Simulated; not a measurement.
# PbTiO3, ωPBEh: a self-consistent calculation at fixed positions

Program: an electronic-structure code (development build), plane waves with its own PAW datasets. The cell matches entry 9011193 of the Crystallography Open Database, at 1.010 times its volume per atom.

## Input

Lengths are in Å, energies in eV and positions fractional. Keys for the starting density, mixing and convergence are left out.

```yaml
crystal:
  lattice:
    - [3.98289725, 0.0, 0.0]
    - [0.0, 3.98289725, 0.0]
    - [0.0, 0.0, 3.98289725]
  atoms:
    - { symbol: Pb, position: [0.0, 0.0, 0.0] }
    - { symbol: Ti, position: [0.5, 0.5, 0.5], spin: 1.0 }
    - { symbol: O, position: [0.5, 0.5, 0.0] }
    - { symbol: O, position: [0.5, 0.0, 0.5] }
    - { symbol: O, position: [0.0, 0.5, 0.5] }
kpoints:
  mp_grid: { grid: [3, 3, 3], shift: [0, 0, 0] }
magnetization:
  spin_polarized: true
scf:
  occupations: { method: fermi_dirac }
hamiltonian:
  pseudopotentials: { kind: paw }
  xc: wpbeh
basis:
  ecutwfc: 420
```

## Result

The hybrid ran on the mesh above. Its free energy and density were then corrected to a 5×5×5 mesh, by adding the change that a PBE run showed between the two meshes.

- Free energy: -16104.3368 eV per cell, -3220.8674 eV per atom (its zero depends on the PAW datasets)
- Valence electrons: 44
- k-points at the start of the run: 4
- Spin: collinear, with every site's spin moment under 0.01 μB

Electrons near each atom are the smooth valence density's integral over a sphere (radii in Å: Pb 1.40, Ti 1.40, O 0.95). The spheres may overlap, only waves up to 11 Å⁻¹ are summed, and the values aren't ionic charges.

| Atom | Electrons |
|---|---|
| Pb 1 | 11.72 |
| Ti 2 | 11.62 |
| O 3 | 5.72 |
| O 4 | 5.72 |
| O 5 | 5.72 |

Long-wave Fourier components of the smooth valence density, as its integral over the cell times exp(-iG·r), in electrons:

| h k l | d, Å | Re | Im |
|---|---|---|---|
| 0 0 1 | 3.983 | -4.32 | 0.00 |
| 0 1 0 | 3.983 | -4.32 | 0.00 |
| 1 0 0 | 3.983 | -4.32 | 0.00 |
| 0 1 1 | 2.816 | 9.32 | 0.00 |
| 0 1 -1 | 2.816 | 9.32 | 0.00 |
| 1 0 1 | 2.816 | 9.32 | 0.00 |
| 1 0 -1 | 2.816 | 9.32 | 0.00 |
| 1 1 0 | 2.816 | 9.32 | 0.00 |
| 1 -1 0 | 2.816 | 9.32 | 0.00 |
| 1 1 1 | 2.300 | 10.7 | 0.00 |
| 1 1 -1 | 2.300 | 10.7 | 0.00 |
| 1 -1 1 | 2.300 | 10.7 | 0.00 |
| 1 -1 -1 | 2.300 | 10.7 | 0.00 |
| 0 0 2 | 1.991 | 18.0 | 0.00 |

This state isn't known to be the ground state. A hybrid can settle in a wrong state on a partly filled d or f shell, so these values are doubtful.
